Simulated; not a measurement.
# Al2W2O8, r2SCAN: a self-consistent calculation at fixed positions

Program: an electronic-structure code (development build), plane waves with its own PAW datasets. The cell is a slab in vacuum. It was generated, and needn't be a real material.

## Input

Lengths are in Å, energies in eV and positions fractional. Keys for the starting density, mixing and convergence are left out.

```yaml
crystal:
  lattice:
    - [5.694144, 0.0, 0.0]
    - [-2.660954, -6.725723, 0.0]
    - [0.0, 0.0, 19.01464056]
  atoms:
    - { symbol: Al, position: [0.300465, 0.419043, 0.44702396] }
    - { symbol: Al, position: [0.81379, 0.392386, 0.45230913] }
    - { symbol: W, position: [0.266913, 0.914048, 0.45009891] }
    - { symbol: W, position: [0.818708, 0.900623, 0.45213285] }
    - { symbol: O, position: [0.038637, 0.415348, 0.52543804] }
    - { symbol: O, position: [0.77698, 0.912117, 0.55297604] }
    - { symbol: O, position: [0.283391, 0.932842, 0.55037352] }
    - { symbol: O, position: [0.505071, 0.412057, 0.51706125] }
    - { symbol: O, position: [0.155987, 0.134688, 0.452829] }
    - { symbol: O, position: [0.92712, 0.679548, 0.45742507] }
    - { symbol: O, position: [0.472894, 0.708845, 0.44959956] }
    - { symbol: O, position: [0.641292, 0.094122, 0.45726995] }
kpoints:
  mp_grid: { grid: [4, 3, 1], shift: [0.5, 0.5, 0.0] }
magnetization:
  spin_polarized: false
scf:
  occupations: { method: gaussian, width: 0.0338 }
  lower_state_search: "off"
hamiltonian:
  pseudopotentials: { kind: paw }
  xc: r2scan
efield:
  axis: 3
  dipole_correction: true
  amplitude: 0.286
basis:
  ecutwfc: 500
```

## Result

- Free energy: -26415.6695 eV per cell, -2201.3058 eV per atom (its zero depends on the PAW datasets)
- Energy extrapolated to zero smearing: -26415.6664 eV per cell
- Valence electrons: 82
- k-points at the start of the run: 6
- Spin: not polarised

Electrons near each atom are the smooth valence density's integral over a sphere (radii in Å: Al 1.40, W 1.40, O 0.95). The spheres may overlap, only waves up to 11 Å⁻¹ are summed, and the values aren't ionic charges.

| Atom | Electrons |
|---|---|
| Al 1 | 2.98 |
| Al 2 | 2.62 |
| W 3 | 12.93 |
| W 4 | 13.15 |
| O 5 | 5.50 |
| O 6 | 5.39 |
| O 7 | 5.40 |
| O 8 | 5.53 |
| O 9 | 5.80 |
| O 10 | 5.79 |
| O 11 | 5.75 |
| O 12 | 5.75 |

Long-wave Fourier components of the smooth valence density, as its integral over the cell times exp(-iG·r), in electrons:

| h k l | d, Å | Re | Im |
|---|---|---|---|
| 0 0 1 | 19.015 | -77.5 | -11.1 |
| 0 0 2 | 9.507 | 65.4 | 19.9 |
| 0 1 0 | 6.726 | 21.1 | 13.3 |
| 0 1 1 | 6.341 | -16.3 | -16.6 |
| 0 1 -1 | 6.341 | -22.8 | -8.03 |
| 0 0 3 | 6.338 | -48.0 | -25.0 |
| 0 1 2 | 5.491 | 8.98 | 17.5 |
| 0 1 -2 | 5.491 | 21.3 | 1.40 |
| 1 0 0 | 5.295 | 2.26 | -0.89 |
| 1 -1 0 | 5.191 | 4.51 | -1.58 |
| 1 0 1 | 5.101 | -2.32 | 0.40 |
| 1 0 -1 | 5.101 | -1.91 | 1.18 |
| 1 -1 1 | 5.008 | -4.99 | 0.50 |
| 1 -1 -1 | 5.008 | -3.55 | 2.60 |

This state isn't known to be the ground state.
